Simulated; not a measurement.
# CrFe, LDA: a self-consistent calculation at fixed positions

Program: an electronic-structure code (development build), plane waves with its own PAW datasets. The cell is a known structure type with other elements put in, at an estimated volume. It was generated, and needn't be a real material.

## Input

Lengths are in Å, energies in eV and positions fractional. Keys for the starting density, mixing and convergence are left out.

```yaml
crystal:
  lattice:
    - [2.98161605, 0.0, 0.0]
    - [0.0, 2.98161605, 0.0]
    - [0.0, 0.0, 2.98161605]
  atoms:
    - { symbol: Cr, position: [0.0, 0.0, 0.0], spin: 2.72, spin_axis: [0.0, 0.0, 1.0] }
    - { symbol: Fe, position: [0.5, 0.5, 0.5], spin: 3.62, spin_axis: [0.86603, 0.0, 0.5] }
kpoints:
  mp_grid: { grid: [6, 6, 6], shift: [0.0, 0.0, 0.0] }
magnetization:
  noncollinear: true
  spin_orbit: false
scf:
  occupations: { method: fermi_dirac }
hamiltonian:
  pseudopotentials: { kind: paw }
  xc: lda
basis:
  ecutwfc: 420
```

## Result

The moments were held by a constraint that the input above leaves out: spin_locking {"lock_directions": true}.

- Free energy: -7741.9739 eV per cell, -3870.9869 eV per atom (its zero depends on the PAW datasets)
- Energy extrapolated to zero smearing: -7741.9202 eV per cell
- Valence electrons: 30
- k-points at the start of the run: 20
- Spin: spinor wavefunctions
- Total spin moment of the cell: about (1.7, 0.0, 1.0) μB

Electrons near each atom are the smooth valence density's integral over a sphere (radii in Å: Cr 1.40, Fe 1.40). The spheres may overlap, only waves up to 11 Å⁻¹ are summed, and the values aren't ionic charges. The spin moments are the program's own, under a smooth weight round each atom that overlaps its neighbours', so an atom can show some of a neighbour's spin and they needn't add up to the total.

| Atom | Electrons | Spin moment (x, y, z), μB |
|---|---|---|
| Cr 1 | 13.46 | 0.02, 0.00, 0.01 |
| Fe 2 | 15.77 | 1.68, 0.00, 0.97 |

Long-wave Fourier components of the smooth valence density, as the integral over the cell of the density times exp(-iG·r), in electrons:

| h k l | d, Å | Re | Im |
|---|---|---|---|
| 0 0 1 | 2.982 | -2.06 | 0.00 |
| 0 1 0 | 2.982 | -2.06 | 0.00 |
| 1 0 0 | 2.982 | -2.06 | 0.00 |
| 0 1 1 | 2.108 | 15.7 | 0.00 |
| 0 1 -1 | 2.108 | 15.7 | 0.00 |
| 1 0 1 | 2.108 | 15.7 | 0.00 |
| 1 0 -1 | 2.108 | 15.7 | 0.00 |
| 1 1 0 | 2.108 | 15.7 | 0.00 |
| 1 -1 0 | 2.108 | 15.7 | 0.00 |
| 1 1 1 | 1.721 | -1.63 | 0.00 |
| 1 1 -1 | 1.721 | -1.63 | 0.00 |
| 1 -1 1 | 1.721 | -1.63 | 0.00 |
| 1 -1 -1 | 1.721 | -1.63 | 0.00 |
| 0 0 2 | 1.491 | 10.2 | 0.00 |
